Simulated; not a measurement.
# Mn2F4, PBE: a self-consistent calculation at fixed positions

Program: an electronic-structure code (development build), plane waves with its own PAW datasets. The cell is a slab in vacuum. It was generated, and needn't be a real material.

## Input

Lengths are in Å, energies in eV and positions fractional. Keys for the starting density, mixing and convergence are left out.

```yaml
crystal:
  lattice:
    - [3.37511, 0.0, 0.0]
    - [0.092904, 7.021876, 0.0]
    - [0.0, 0.0, 19.1180263]
  atoms:
    - { symbol: Mn, position: [0.991816, 0.897462, 0.44711564] }
    - { symbol: Mn, position: [0.502617, 0.43417, 0.45480981] }
    - { symbol: F, position: [0.953919, 0.920035, 0.55539344] }
    - { symbol: F, position: [0.500136, 0.076946, 0.45091264] }
    - { symbol: F, position: [0.997752, 0.428507, 0.52544133] }
    - { symbol: F, position: [0.504113, 0.706901, 0.44460657] }
kpoints:
  mp_grid: { grid: [5, 3, 1], shift: [0.5, 0.0, 0.0] }
magnetization:
  spin_polarized: false
scf:
  occupations: { method: fermi_dirac }
  lower_state_search: "off"
hamiltonian:
  pseudopotentials: { kind: paw }
  xc: pbe
efield:
  axis: 3
  dipole_correction: true
basis:
  ecutwfc: 420
```

## Result

- Free energy: -11023.8177 eV per cell, -1837.3029 eV per atom (its zero depends on the PAW datasets)
- Energy extrapolated to zero smearing: -11023.5098 eV per cell
- Valence electrons: 58
- k-points at the start of the run: 8
- Spin: not polarised

Electrons near each atom are the smooth valence density's integral over a sphere (radii in Å: Mn 1.40, F 0.96). The spheres may overlap, only waves up to 11 Å⁻¹ are summed, and the values aren't ionic charges.

| Atom | Electrons |
|---|---|
| Mn 1 | 14.07 |
| Mn 2 | 14.02 |
| F 3 | 6.51 |
| F 4 | 6.64 |
| F 5 | 6.56 |
| F 6 | 6.69 |

Long-wave Fourier components of the smooth valence density, as its integral over the cell times exp(-iG·r), in electrons:

| h k l | d, Å | Re | Im |
|---|---|---|---|
| 0 0 1 | 19.118 | -54.8 | -9.79 |
| 0 0 2 | 9.559 | 45.8 | 18.0 |
| 0 1 0 | 7.022 | 2.45 | 6.35 |
| 0 1 1 | 6.591 | -0.23 | -5.83 |
| 0 1 -1 | 6.591 | -3.58 | -5.54 |
| 0 0 3 | 6.373 | -32.8 | -23.5 |
| 0 1 2 | 5.659 | -2.69 | 4.19 |
| 0 1 -2 | 5.659 | 3.48 | 3.52 |
| 0 0 4 | 4.779 | 17.7 | 25.7 |
| 0 1 3 | 4.719 | 5.80 | -1.77 |
| 0 1 -3 | 4.719 | -2.22 | -0.63 |
| 0 1 4 | 3.951 | -8.53 | -0.91 |
| 0 1 -4 | 3.951 | 0.13 | -2.57 |
| 0 0 5 | 3.824 | -2.93 | -24.7 |

This state isn't known to be the ground state.
